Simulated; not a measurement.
# Cu2F4, r2SCAN +U with spin-orbit coupling: a self-consistent calculation at fixed positions

Program: an electronic-structure code (development build), plane waves with its own PAW datasets. The cell is a known structure type with other elements put in, at an estimated volume. It was generated, and needn't be a real material.

## Input

Lengths are in Å, energies in eV and positions fractional. Keys for the starting density, mixing and convergence are left out.

```yaml
crystal:
  lattice:
    - [4.77876997, 0.0, 0.0]
    - [0.0, 4.77876997, 0.0]
    - [0.0, 0.0, 3.14133245]
  atoms:
    - { symbol: Cu, position: [0.0, 0.0, 0.0] }
    - { symbol: Cu, position: [0.5, 0.5, 0.5] }
    - { symbol: F, position: [0.304, 0.304, 0.0] }
    - { symbol: F, position: [0.696, 0.696, 0.0] }
    - { symbol: F, position: [0.804, 0.196, 0.5] }
    - { symbol: F, position: [0.196, 0.804, 0.5] }
kpoints:
  mp_grid: { grid: [4, 4, 6], shift: [0.0, 0.0, 0.5] }
magnetization:
  noncollinear: true
  spin_orbit: true
scf:
  occupations: { method: gaussian, width: 0.0826 }
hamiltonian:
  pseudopotentials: { kind: paw_fr }
  xc: r2scan
  hubbard:
    projectors: all-electron-ortho-atomic
    sites: [{ species: Cu, l: d, u_eff: 6.42 }]
basis:
  ecutwfc: 500
```

## Result

- Free energy: -16492.8811 eV per cell, -2748.8135 eV per atom (its zero depends on the PAW datasets)
- Energy extrapolated to zero smearing: -16492.8752 eV per cell
- Valence electrons: 66
- k-points at the start of the run: 18
- Spin: spinor wavefunctions, with every site's spin moment under 0.01 μB

Electrons near each atom are the smooth valence density's integral over a sphere (radii in Å: Cu 1.40, F 0.96). The spheres may overlap, only waves up to 11 Å⁻¹ are summed, and the values aren't ionic charges.

| Atom | Electrons |
|---|---|
| Cu 1 | 18.53 |
| Cu 2 | 18.53 |
| F 3 | 6.71 |
| F 4 | 6.71 |
| F 5 | 6.71 |
| F 6 | 6.71 |

Eigenvalues of the Hubbard occupation matrices (spin and orbital together):

- Cu 1 3d: 0.70 0.70 0.98 0.98 1.00 1.00 1.00 1.00 1.00 1.00
- Cu 2 3d: 0.70 0.70 0.98 0.98 1.00 1.00 1.00 1.00 1.00 1.00

Long-wave Fourier components of the smooth valence density, as its integral over the cell times exp(-iG·r), in electrons:

| h k l | d, Å | Re | Im |
|---|---|---|---|
| 1 1 0 | 3.379 | 32.7 | 0.00 |
| 1 -1 0 | 3.379 | 32.7 | 0.00 |
| 0 1 1 | 2.625 | 20.4 | 0.00 |
| 0 1 -1 | 2.625 | 20.4 | 0.00 |
| 1 0 1 | 2.625 | 20.4 | 0.00 |
| 1 0 -1 | 2.625 | 20.4 | 0.00 |
| 0 2 0 | 2.389 | 11.2 | 0.00 |
| 2 0 0 | 2.389 | 11.2 | 0.00 |
| 1 1 1 | 2.301 | -16.2 | 0.00 |
| 1 1 -1 | 2.301 | -16.2 | 0.00 |
| 1 -1 1 | 2.301 | 16.2 | 0.00 |
| 1 -1 -1 | 2.301 | 16.2 | 0.00 |
| 1 2 0 | 2.137 | 10.1 | 0.00 |
| 1 -2 0 | 2.137 | -10.1 | 0.00 |

A later search on this cell and these settings reached a state 439 meV per atom lower, so the state above isn't the ground state.
